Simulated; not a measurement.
# Dy3Tb, r2SCAN +U: a self-consistent calculation at fixed positions

Program: an electronic-structure code (development build), plane waves with its own PAW datasets. The cell is a known structure type with other elements put in, at an estimated volume. It was generated, and needn't be a real material.

## Input

Lengths are in Å, energies in eV and positions fractional. Keys for the starting density, mixing and convergence are left out.

```yaml
crystal:
  lattice:
    - [4.681431, 0.0, 0.0]
    - [0.0, 4.681431, 0.0]
    - [0.0, 0.0, 4.681431]
  atoms:
    - { symbol: Dy, position: [0.0, 0.5, 0.5] }
    - { symbol: Dy, position: [0.5, 0.0, 0.5] }
    - { symbol: Dy, position: [0.5, 0.5, 0.0] }
    - { symbol: Tb, position: [0.0, 0.0, 0.0] }
kpoints:
  mp_grid: { grid: [4, 4, 4], shift: [0.0, 0.0, 0.0] }
magnetization:
  spin_polarized: false
scf:
  occupations: { method: gaussian, width: 0.0259 }
hamiltonian:
  pseudopotentials: { kind: paw }
  xc: r2scan
  hubbard:
    projectors: all-electron-ortho-atomic
    sites:
      - { species: Dy, l: f, u: 5.23, j: 0.48 }
      - { species: Tb, l: f, u: 7.07, j: 0.41 }
basis:
  ecutwfc: 500
```

## Result

- Free energy: -41785.9627 eV per cell, -10446.4907 eV per atom (its zero depends on the PAW datasets)
- Energy extrapolated to zero smearing: -41785.9616 eV per cell
- Valence electrons: 79
- k-points at the start of the run: 36 (the crystal's symmetry wasn't imposed)
- Spin: not polarised

Electrons near each atom are the smooth valence density's integral over a sphere (radii in Å: Dy 1.40, Tb 1.40). The spheres may overlap, only waves up to 11 Å⁻¹ are summed, and the values aren't ionic charges.

| Atom | Electrons |
|---|---|
| Dy 1 | 18.08 |
| Dy 2 | 18.08 |
| Dy 3 | 18.08 |
| Tb 4 | 16.92 |

Eigenvalues of the Hubbard occupation matrices (for one spin):

- Dy 1 4f: 0.00 0.00 0.81 0.99 0.99 1.00 1.00
- Dy 2 4f: 0.00 0.00 0.81 0.99 0.99 1.00 1.00
- Dy 3 4f: 0.00 0.00 0.81 0.99 0.99 1.00 1.00
- Tb 4 4f: 0.00 0.00 0.01 1.00 1.00 1.00 1.00

Long-wave Fourier components of the smooth valence density, as its integral over the cell times exp(-iG·r), in electrons:

| h k l | d, Å | Re | Im |
|---|---|---|---|
| 0 0 1 | 4.681 | -1.12 | 0.00 |
| 0 1 0 | 4.681 | -1.12 | 0.00 |
| 1 0 0 | 4.681 | -1.12 | 0.00 |
| 0 1 1 | 3.310 | -1.20 | 0.00 |
| 0 1 -1 | 3.310 | -1.20 | 0.00 |
| 1 0 1 | 3.310 | -1.20 | 0.00 |
| 1 0 -1 | 3.310 | -1.20 | 0.00 |
| 1 1 0 | 3.310 | -1.20 | 0.00 |
| 1 -1 0 | 3.310 | -1.20 | 0.00 |
| 1 1 1 | 2.703 | 45.5 | 0.00 |
| 1 1 -1 | 2.703 | 45.5 | 0.00 |
| 1 -1 1 | 2.703 | 45.5 | 0.00 |
| 1 -1 -1 | 2.703 | 45.5 | 0.00 |
| 0 0 2 | 2.341 | 40.1 | 0.00 |

A later search on this cell and these settings reached a lower state, so the state above isn't the ground state.
